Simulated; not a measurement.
# SnNa2Cl6, a composed functional: a self-consistent calculation at fixed positions

Program: an electronic-structure code (development build), plane waves with its own PAW datasets. The cell is a known structure type with other elements put in, at an estimated volume. It was generated, and needn't be a real material.

## Input

Lengths are in Å, energies in eV and positions fractional. Keys for the starting density, mixing and convergence are left out.

```yaml
crystal:
  lattice:
    - [0.0, 4.838696, 4.838696]
    - [4.838696, 0.0, 4.838696]
    - [4.838696, 4.838696, 0.0]
  atoms:
    - { symbol: Sn, position: [0.0, 0.0, 0.0] }
    - { symbol: Na, position: [0.25, 0.25, 0.25] }
    - { symbol: Na, position: [0.75, 0.75, 0.75] }
    - { symbol: Cl, position: [0.755, 0.245, 0.245] }
    - { symbol: Cl, position: [0.245, 0.755, 0.245] }
    - { symbol: Cl, position: [0.245, 0.755, 0.755] }
    - { symbol: Cl, position: [0.755, 0.245, 0.755] }
    - { symbol: Cl, position: [0.245, 0.245, 0.755] }
    - { symbol: Cl, position: [0.755, 0.755, 0.245] }
kpoints:
  mp_grid: { grid: [2, 2, 2], shift: [0, 0, 0] }
magnetization:
  spin_polarized: false
scf:
  occupations: { method: fermi_dirac }
hamiltonian:
  pseudopotentials: { kind: paw }
  xc:
    exchange: pbe
    correlation: pbe
    exx: { coeff: 0.471, omega: 0.28 }
basis:
  ecutwfc: 420
```

## Result

The hybrid ran on the mesh above. Its free energy and density were then corrected to a 3×3×3 mesh, by adding the change that a PBE run showed between the two meshes.

- Free energy: -15501.7126 eV per cell, -1722.4125 eV per atom (its zero depends on the PAW datasets)
- Valence electrons: 74
- k-points at the start of the run: 3
- Spin: not polarised

Electrons near each atom are the smooth valence density's integral over a sphere (radii in Å: Sn 1.40, Na 1.40, Cl 1.28). The spheres may overlap, only waves up to 11 Å⁻¹ are summed, and the values aren't ionic charges.

| Atom | Electrons |
|---|---|
| Sn 1 | 12.46 |
| Na 2 | 8.05 |
| Na 3 | 8.05 |
| Cl 4 | 6.30 |
| Cl 5 | 6.30 |
| Cl 6 | 6.30 |
| Cl 7 | 6.30 |
| Cl 8 | 6.30 |
| Cl 9 | 6.30 |

Long-wave Fourier components of the smooth valence density, as its integral over the cell times exp(-iG·r), in electrons:

| h k l | d, Å | Re | Im |
|---|---|---|---|
| 0 0 1 | 5.587 | 12.5 | 0.00 |
| 0 1 0 | 5.587 | 12.5 | 0.00 |
| 1 0 0 | 5.587 | 12.5 | 0.00 |
| 1 1 1 | 5.587 | 12.5 | 0.00 |
| 0 1 1 | 4.839 | 6.43 | 0.00 |
| 1 0 1 | 4.839 | 6.43 | 0.00 |
| 1 1 0 | 4.839 | 6.43 | 0.00 |
| 0 1 -1 | 3.421 | 14.3 | 0.00 |
| 1 0 -1 | 3.421 | 14.3 | 0.00 |
| 1 1 2 | 3.421 | 14.3 | 0.00 |
| 1 2 1 | 3.421 | 14.3 | 0.00 |
| 1 -1 0 | 3.421 | 14.3 | 0.00 |
| 2 1 1 | 3.421 | 14.3 | 0.00 |
| 0 1 2 | 2.918 | 7.64 | 0.00 |

This state isn't known to be the ground state.
